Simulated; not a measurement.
# Se4Ga2Cd, r2SCAN: a self-consistent calculation at fixed positions

Program: an electronic-structure code (development build), plane waves with its own PAW datasets. The cell matches entry 1537373 of the Crystallography Open Database, at 0.977 times its volume per atom.

## Input

Lengths are in Å, energies in eV and positions fractional. Keys for the starting density, mixing and convergence are left out.

```yaml
crystal:
  lattice:
    - [0.0, 5.697591, 0.0]
    - [5.697591, 0.0, 0.0]
    - [2.848796, 2.848796, -5.32258]
  atoms:
    - { symbol: Se, position: [0.39, 0.38, 0.74] }
    - { symbol: Se, position: [0.62, 0.13, 0.26] }
    - { symbol: Se, position: [0.87, 0.88, 0.74] }
    - { symbol: Se, position: [0.12, 0.61, 0.26] }
    - { symbol: Ga, position: [0.75, 0.25, 0.5] }
    - { symbol: Ga, position: [0.5, 0.5, 0.0] }
    - { symbol: Cd, position: [0.0, 0.0, 0.0] }
kpoints:
  mp_grid: { grid: [4, 4, 4], shift: [0.0, 0.0, 0.0] }
magnetization:
  spin_polarized: false
scf:
  occupations: { method: fermi_dirac }
  lower_state_search: "off"
hamiltonian:
  pseudopotentials: { kind: paw }
  xc: r2scan
basis:
  ecutwfc: 500
```

## Result

- Free energy: -37765.8591 eV per cell, -5395.1227 eV per atom (its zero depends on the PAW datasets)
- Energy extrapolated to zero smearing: -37765.8591 eV per cell
- Valence electrons: 110
- k-points at the start of the run: 14
- Spin: not polarised

Electrons near each atom are the smooth valence density's integral over a sphere (radii in Å: Se 1.40, Ga 1.40, Cd 1.40). The spheres may overlap, only waves up to 11 Å⁻¹ are summed, and the values aren't ionic charges.

| Atom | Electrons |
|---|---|
| Se 1 | 15.20 |
| Se 2 | 15.20 |
| Se 3 | 15.20 |
| Se 4 | 15.20 |
| Ga 5 | 12.31 |
| Ga 6 | 12.13 |
| Cd 7 | 19.01 |

Long-wave Fourier components of the smooth valence density, as its integral over the cell times exp(-iG·r), in electrons:

| h k l | d, Å | Re | Im |
|---|---|---|---|
| 0 0 1 | 5.323 | 13.7 | 0.00 |
| 0 1 0 | 5.023 | 4.76 | -12.2 |
| 0 1 1 | 5.023 | 4.76 | 12.2 |
| 1 0 0 | 5.023 | 4.76 | 12.2 |
| 1 0 1 | 5.023 | 4.76 | -12.2 |
| 1 -1 0 | 4.029 | 15.6 | 0.00 |
| 1 1 1 | 4.029 | 15.6 | 0.00 |
| 1 1 0 | 3.212 | 32.8 | 45.4 |
| 1 -1 1 | 3.212 | 32.8 | 45.4 |
| 1 -1 -1 | 3.212 | 32.8 | -45.4 |
| 1 1 2 | 3.212 | 32.8 | -45.4 |
| 0 1 2 | 3.012 | 5.55 | -8.01 |
| 0 1 -1 | 3.012 | 5.55 | 8.01 |
| 1 0 2 | 3.012 | 5.55 | 8.01 |

This state isn't known to be the ground state.
